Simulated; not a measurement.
# Fe2Sn2Ag4S8, LDA: a self-consistent calculation at fixed positions

Program: an electronic-structure code (development build), plane waves with its own PAW datasets. The cell is a slab in vacuum. It was generated, and needn't be a real material.

## Input

Lengths are in Å, energies in eV and positions fractional. Keys for the starting density, mixing and convergence are left out.

```yaml
crystal:
  lattice:
    - [6.725337, 0.0, 0.0]
    - [2.542687, -5.18312, 0.0]
    - [0.0, 0.0, 26.53220875]
  atoms:
    - { symbol: Fe, position: [0.229636, 0.841089, 0.41598442], spin: 4.0 }
    - { symbol: Fe, position: [0.662281, 0.650228, 0.607572], spin: 4.0 }
    - { symbol: Sn, position: [0.050097, 0.439038, 0.32036534] }
    - { symbol: Sn, position: [0.447623, 0.267859, 0.50316394] }
    - { symbol: Ag, position: [0.850545, 0.570514, 0.46471427] }
    - { symbol: Ag, position: [0.259501, 0.375525, 0.6531088] }
    - { symbol: Ag, position: [0.644034, 0.172778, 0.35905515] }
    - { symbol: Ag, position: [0.012604, 0.00251, 0.54979432] }
    - { symbol: S, position: [0.103734, 0.193443, 0.49546638] }
    - { symbol: S, position: [0.534935, 0.984064, 0.67963466] }
    - { symbol: S, position: [0.309418, 0.148382, 0.34253553] }
    - { symbol: S, position: [0.762941, 0.826599, 0.54028922] }
    - { symbol: S, position: [0.965268, 0.822082, 0.3788728] }
    - { symbol: S, position: [0.32414, 0.554378, 0.58697784] }
    - { symbol: S, position: [0.558297, 0.496989, 0.42537736] }
    - { symbol: S, position: [0.950493, 0.274555, 0.62274854] }
kpoints:
  mp_grid: { grid: [3, 4, 1], shift: [0.0, 0.5, 0.0] }
magnetization:
  spin_polarized: true
scf:
  occupations: { method: fermi_dirac }
hamiltonian:
  pseudopotentials: { kind: paw }
  xc: lda
efield:
  axis: 3
  dipole_correction: true
basis:
  ecutwfc: 420
```

## Result

- Free energy: -57380.5858 eV per cell, -3586.2866 eV per atom (its zero depends on the PAW datasets)
- Energy extrapolated to zero smearing: -57380.4179 eV per cell
- Valence electrons: 184
- k-points at the start of the run: 6
- Spin: collinear
- Total spin moment of the cell: about 7.2 μB

Electrons near each atom are the smooth valence density's integral over a sphere (radii in Å: Fe 1.40, Sn 1.40, Ag 1.40, S 1.32). The spheres may overlap, only waves up to 11 Å⁻¹ are summed, and the values aren't ionic charges. The spin moments are the program's own, from other spheres that don't overlap.

| Atom | Electrons | Spin moment, μB |
|---|---|---|
| Fe 1 | 15.48 | 2.88 |
| Fe 2 | 15.29 | 2.99 |
| Sn 3 | 12.80 | 0.01 |
| Sn 4 | 12.13 | -0.02 |
| Ag 5 | 18.25 | 0.03 |
| Ag 6 | 18.25 | -0.04 |
| Ag 7 | 18.22 | 0.04 |
| Ag 8 | 18.50 | -0.01 |
| S 9 | 5.72 | 0.01 |
| S 10 | 5.09 | -0.05 |
| S 11 | 5.93 | 0.03 |
| S 12 | 5.41 | 0.00 |
| S 13 | 5.56 | 0.09 |
| S 14 | 5.36 | 0.00 |
| S 15 | 5.38 | 0.06 |
| S 16 | 5.26 | 0.06 |

Long-wave Fourier components of the smooth valence density, as its integral over the cell times exp(-iG·r), in electrons:

| h k l | d, Å | Re | Im |
|---|---|---|---|
| 0 0 1 | 26.532 | -141 | -5.58 |
| 0 0 2 | 13.266 | 49.0 | 4.03 |
| 0 0 3 | 8.844 | 23.2 | 2.83 |
| 0 0 4 | 6.633 | -35.2 | -6.65 |
| 1 0 0 | 6.038 | 10.1 | -2.27 |
| 1 0 1 | 5.887 | -3.96 | -9.81 |
| 1 0 -1 | 5.887 | -16.0 | 5.68 |
| 1 0 2 | 5.495 | 5.07 | 13.4 |
| 1 0 -2 | 5.495 | 16.1 | 6.16 |
| 0 0 5 | 5.306 | 5.07 | 2.85 |
| 1 1 0 | 5.234 | -13.5 | 7.92 |
| 0 1 0 | 5.183 | -11.2 | -13.8 |
| 1 1 1 | 5.135 | 8.50 | -8.66 |
| 1 1 -1 | 5.135 | -3.52 | 5.58 |

This state isn't known to be the ground state.
